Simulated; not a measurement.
# Zn2Na6S4, r2SCAN: a self-consistent calculation at fixed positions

Program: an electronic-structure code (development build), plane waves with its own PAW datasets. The cell is a known structure type with other elements put in, then strained and with its atoms displaced. It was generated, and needn't be a real material.

## Input

Lengths are in Å, energies in eV and positions fractional. Keys for the starting density, mixing and convergence are left out.

```yaml
crystal:
  lattice:
    - [0.004933, 0.006892, 7.067325]
    - [6.409924, -0.055399, 0.004564]
    - [3.147874, 6.315694, -3.525094]
  atoms:
    - { symbol: Zn, position: [0.998305, 0.000738, 0.997149] }
    - { symbol: Zn, position: [0.50151, 0.999891, 0.001826] }
    - { symbol: Na, position: [0.250809, 0.498171, 0.998636] }
    - { symbol: Na, position: [0.744309, 0.503829, 0.989725] }
    - { symbol: S, position: [0.12713, 0.141001, 0.262741] }
    - { symbol: S, position: [0.87631, 0.860712, 0.741857] }
    - { symbol: S, position: [0.370616, 0.392954, 0.748634] }
    - { symbol: S, position: [0.630754, 0.597065, 0.260847] }
    - { symbol: Na, position: [0.484092, 0.76856, 0.4653] }
    - { symbol: Na, position: [0.03555, 0.233009, 0.54324] }
    - { symbol: Na, position: [0.513394, 0.22942, 0.537113] }
    - { symbol: Na, position: [0.983187, 0.775994, 0.462153] }
kpoints:
  mp_grid: { grid: [3, 3, 3], shift: [0.0, 0.5, 0.0] }
magnetization:
  spin_polarized: false
scf:
  occupations: { method: fermi_dirac }
  lower_state_search: "off"
hamiltonian:
  pseudopotentials: { kind: paw }
  xc: r2scan
basis:
  ecutwfc: 500
```

## Result

- Free energy: -19216.4950 eV per cell, -1601.3746 eV per atom (its zero depends on the PAW datasets)
- Energy extrapolated to zero smearing: -19216.4111 eV per cell
- Valence electrons: 102
- k-points at the start of the run: 14
- Spin: not polarised

Electrons near each atom are the smooth valence density's integral over a sphere (radii in Å: Zn 1.40, Na 1.40, S 1.32). The spheres may overlap, only waves up to 11 Å⁻¹ are summed, and the values aren't ionic charges.

| Atom | Electrons |
|---|---|
| Zn 1 | 11.07 |
| Zn 2 | 11.06 |
| Na 3 | 8.29 |
| Na 4 | 8.28 |
| S 5 | 5.33 |
| S 6 | 5.33 |
| S 7 | 5.35 |
| S 8 | 5.31 |
| Na 9 | 8.27 |
| Na 10 | 8.30 |
| Na 11 | 8.28 |
| Na 12 | 8.28 |

Long-wave Fourier components of the smooth valence density, as its integral over the cell times exp(-iG·r), in electrons:

| h k l | d, Å | Re | Im |
|---|---|---|---|
| 0 0 1 | 6.346 | 5.28 | 1.06 |
| 1 0 0 | 6.180 | -0.31 | -0.89 |
| 1 0 -1 | 6.169 | -0.40 | 0.66 |
| 0 1 0 | 5.761 | 7.73 | -0.28 |
| 0 1 1 | 5.682 | 6.98 | -0.36 |
| 1 1 0 | 4.751 | -0.76 | 0.22 |
| 1 -1 -1 | 4.744 | -0.89 | -0.02 |
| 1 -1 0 | 3.826 | 16.8 | -0.18 |
| 1 1 -1 | 3.824 | 15.2 | 0.61 |
| 1 1 1 | 3.783 | -13.3 | 0.25 |
| 1 -1 -2 | 3.774 | -14.7 | -0.60 |
| 1 0 1 | 3.633 | -0.13 | 1.37 |
| 1 0 -2 | 3.627 | 0.19 | -0.82 |
| 0 1 -1 | 3.559 | -5.01 | 0.33 |

This state isn't known to be the ground state.
